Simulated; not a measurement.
# F12Sb2Ba, a composed functional: a self-consistent calculation at fixed positions

Program: an electronic-structure code (development build), plane waves with its own PAW datasets. The cell is a known structure type with other elements put in, at an estimated volume, with no exact symmetry. It was generated, and needn't be a real material.

## Input

Lengths are in Å, energies in eV and positions fractional. Keys for the starting density, mixing and convergence are left out.

```yaml
crystal:
  lattice:
    - [4.74445179, 0.02568105, 0.0385433]
    - [-2.17499903, 4.38294252, -0.01711247]
    - [-1.44583173, -3.11503194, 7.47214531]
  atoms:
    - { symbol: F, position: [0.303023, 0.865298, 0.515812] }
    - { symbol: Sb, position: [0.896546, 0.602749, 0.396321] }
    - { symbol: Sb, position: [0.563095, 0.256691, 0.890863] }
    - { symbol: F, position: [0.180871, 0.013765, 0.769532] }
    - { symbol: F, position: [0.795686, 0.855627, 0.515008] }
    - { symbol: F, position: [0.485385, 0.499234, 0.023422] }
    - { symbol: F, position: [0.63036, 0.476161, 0.767376] }
    - { symbol: F, position: [0.667997, 0.023983, 0.768473] }
    - { symbol: F, position: [0.004981, 0.390071, 0.274168] }
    - { symbol: F, position: [0.507019, 0.370711, 0.272795] }
    - { symbol: F, position: [0.526012, 0.05645, 0.021775] }
    - { symbol: F, position: [0.948012, 0.832389, 0.273313] }
    - { symbol: F, position: [0.974424, 0.515951, 0.024819] }
    - { symbol: Ba, position: [0.000305, 0.995408, 0.999547] }
    - { symbol: F, position: [0.853674, 0.401926, 0.516112] }
kpoints:
  mp_grid: { grid: [5, 5, 3], shift: [0.0, 0.0, 0.0] }
magnetization:
  spin_polarized: false
scf:
  occupations: { method: fermi_dirac }
  lower_state_search: "off"
hamiltonian:
  pseudopotentials: { kind: paw }
  xc: { exchange: r2scan, correlation: pbesol }
basis:
  ecutwfc: 500
```

## Result

- Free energy: -28707.6961 eV per cell, -1913.8464 eV per atom (its zero depends on the PAW datasets)
- Energy extrapolated to zero smearing: -28707.6961 eV per cell
- Valence electrons: 124
- k-points at the start of the run: 38
- Spin: not polarised

Electrons near each atom are the smooth valence density's integral over a sphere (radii in Å: F 0.96, Sb 1.40, Ba 1.40). The spheres may overlap, only waves up to 11 Å⁻¹ are summed, and the values aren't ionic charges.

| Atom | Electrons |
|---|---|
| F 1 | 7.03 |
| Sb 2 | 20.15 |
| Sb 3 | 19.95 |
| F 4 | 7.16 |
| F 5 | 7.05 |
| F 6 | 7.14 |
| F 7 | 7.08 |
| F 8 | 7.11 |
| F 9 | 7.19 |
| F 10 | 7.11 |
| F 11 | 7.15 |
| F 12 | 7.06 |
| F 13 | 7.03 |
| Ba 14 | 7.82 |
| F 15 | 7.18 |

Long-wave Fourier components of the smooth valence density, as the integral over the cell of the density times exp(-iG·r), in electrons:

| h k l | d, Å | Re | Im |
|---|---|---|---|
| 0 0 1 | 7.484 | 6.71 | -0.66 |
| 0 1 -1 | 4.331 | -4.94 | -39.5 |
| 1 0 -1 | 4.163 | -18.7 | 15.4 |
| 1 -1 0 | 4.081 | -6.05 | -34.8 |
| 0 1 0 | 4.059 | -6.90 | -5.07 |
| 1 0 0 | 4.021 | 2.63 | 23.3 |
| 0 0 2 | 3.742 | 9.92 | 20.4 |
| 1 -1 1 | 3.660 | 4.92 | -1.65 |
| 1 -1 -1 | 3.511 | 3.05 | 1.48 |
| 0 1 -2 | 3.500 | -6.95 | 15.3 |
| 1 0 -2 | 3.347 | 10.4 | 2.05 |
| 1 0 1 | 3.136 | -19.6 | -22.9 |
| 0 1 1 | 3.104 | 9.92 | -1.61 |
| 1 -1 2 | 2.829 | 3.27 | 0.32 |

This state isn't known to be the ground state.
